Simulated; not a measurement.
# Cs2HfC2, r2SCAN: a self-consistent calculation at fixed positions

Program: an electronic-structure code (development build), plane waves with its own PAW datasets. The cell is a known structure type with other elements put in, then strained and with its atoms displaced. It was generated, and needn't be a real material.

## Input

Lengths are in Å, energies in eV and positions fractional. Keys for the starting density, mixing and convergence are left out.

```yaml
crystal:
  lattice:
    - [2.900442, 4.712503, -0.06986]
    - [-2.818133, 4.664982, 0.032976]
    - [-0.096875, -0.020061, 5.610111]
  atoms:
    - { symbol: Cs, position: [0.33681, 0.325828, 0.259193] }
    - { symbol: Cs, position: [0.675517, 0.663913, 0.721586] }
    - { symbol: Hf, position: [0.00326, 0.987114, 0.980518] }
    - { symbol: C, position: [0.992258, 0.974678, 0.39084] }
    - { symbol: C, position: [0.017356, 0.9766, 0.611081] }
kpoints:
  mp_grid: { grid: [4, 4, 3], shift: [0.0, 0.5, 0.0] }
magnetization:
  spin_polarized: false
scf:
  occupations: { method: methfessel_paxton, width: 0.0411 }
  lower_state_search: "off"
hamiltonian:
  pseudopotentials: { kind: paw }
  xc: r2scan
basis:
  ecutwfc: 500
```

## Result

- Free energy: -27604.0694 eV per cell, -5520.8139 eV per atom (its zero depends on the PAW datasets)
- Energy extrapolated to zero smearing: -27604.0692 eV per cell
- Valence electrons: 52
- k-points at the start of the run: 24
- Spin: not polarised

Electrons near each atom are the smooth valence density's integral over a sphere (radii in Å: Cs 1.40, Hf 1.40, C 1.06). The spheres may overlap, only waves up to 11 Å⁻¹ are summed, and the values aren't ionic charges.

| Atom | Electrons |
|---|---|
| Cs 1 | 6.71 |
| Cs 2 | 6.72 |
| Hf 3 | 24.08 |
| C 4 | 4.28 |
| C 5 | 4.41 |

Long-wave Fourier components of the smooth valence density, as its integral over the cell times exp(-iG·r), in electrons:

| h k l | d, Å | Re | Im |
|---|---|---|---|
| 0 0 1 | 5.607 | 15.7 | 2.73 |
| 1 0 0 | 4.917 | 23.1 | -0.44 |
| 0 1 0 | 4.844 | 22.9 | 2.61 |
| 1 1 0 | 4.688 | 22.3 | 2.15 |
| 1 0 -1 | 3.761 | 22.6 | -3.49 |
| 0 1 1 | 3.714 | 8.01 | 2.69 |
| 1 0 1 | 3.636 | 8.57 | 1.98 |
| 0 1 -1 | 3.619 | 22.5 | -1.72 |
| 1 1 -1 | 3.609 | 8.36 | -1.39 |
| 1 1 1 | 3.584 | 22.2 | 3.44 |
| 1 -1 0 | 2.858 | 26.5 | -2.91 |
| 0 0 2 | 2.804 | 11.7 | 3.38 |
| 2 1 0 | 2.762 | 25.6 | 0.84 |
| 1 2 0 | 2.723 | 25.0 | 3.58 |

This state isn't known to be the ground state.
